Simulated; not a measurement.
# PtRbO2, PBEsol: a self-consistent calculation at fixed positions

Program: an electronic-structure code (development build), plane waves with its own PAW datasets. The cell is a known structure type with other elements put in, then strained and with its atoms displaced. It was generated, and needn't be a real material.

## Input

Lengths are in Å, energies in eV and positions fractional. Keys for the starting density, mixing and convergence are left out.

```yaml
crystal:
  lattice:
    - [3.391966, -0.000972, 0.02213]
    - [-1.696825, 2.836142, -0.074871]
    - [-1.655932, 0.811428, 6.091644]
  atoms:
    - { symbol: Pt, position: [0.560928, 0.561655, 0.511676] }
    - { symbol: Rb, position: [0.99348, 0.989295, 0.993592] }
    - { symbol: O, position: [0.276356, 0.821702, 0.692478] }
    - { symbol: O, position: [0.780552, 0.245463, 0.332998] }
kpoints:
  mp_grid: { grid: [6, 6, 3], shift: [0.0, 0.0, 0.0] }
magnetization:
  spin_polarized: false
scf:
  occupations: { method: gaussian, width: 0.0264 }
  lower_state_search: "off"
hamiltonian:
  pseudopotentials: { kind: paw }
  xc: pbesol
basis:
  ecutwfc: 420
```

## Result

- Free energy: -16719.6333 eV per cell, -4179.9083 eV per atom (its zero depends on the PAW datasets)
- Energy extrapolated to zero smearing: -16719.6318 eV per cell
- Valence electrons: 39
- k-points at the start of the run: 56
- Spin: not polarised

Electrons near each atom are the smooth valence density's integral over a sphere (radii in Å: Pt 1.40, Rb 1.40, O 0.95). The spheres may overlap, only waves up to 11 Å⁻¹ are summed, and the values aren't ionic charges.

| Atom | Electrons |
|---|---|
| Pt 1 | 16.84 |
| Rb 2 | 7.57 |
| O 3 | 5.54 |
| O 4 | 5.52 |

Long-wave Fourier components of the smooth valence density, as its integral over the cell times exp(-iG·r), in electrons:

| h k l | d, Å | Re | Im |
|---|---|---|---|
| 0 0 1 | 6.119 | -13.3 | 1.82 |
| 0 0 2 | 3.059 | 9.30 | -0.35 |
| 1 0 0 | 2.869 | -5.55 | 3.97 |
| 1 -1 -1 | 2.860 | -4.81 | -0.89 |
| 0 1 0 | 2.819 | -3.64 | 3.67 |
| 1 -1 0 | 2.802 | 5.71 | -0.32 |
| 1 0 -1 | 2.783 | 5.69 | -2.28 |
| 0 1 1 | 2.674 | 4.47 | -1.62 |
| 0 1 -1 | 2.460 | 17.2 | -3.38 |
| 1 0 1 | 2.445 | 17.2 | -5.28 |
| 1 -1 -2 | 2.421 | 17.3 | 2.13 |
| 1 -1 1 | 2.320 | -0.90 | 0.37 |
| 1 0 -2 | 2.293 | 0.17 | 1.67 |
| 0 1 2 | 2.196 | -0.39 | 2.70 |

This state isn't known to be the ground state.
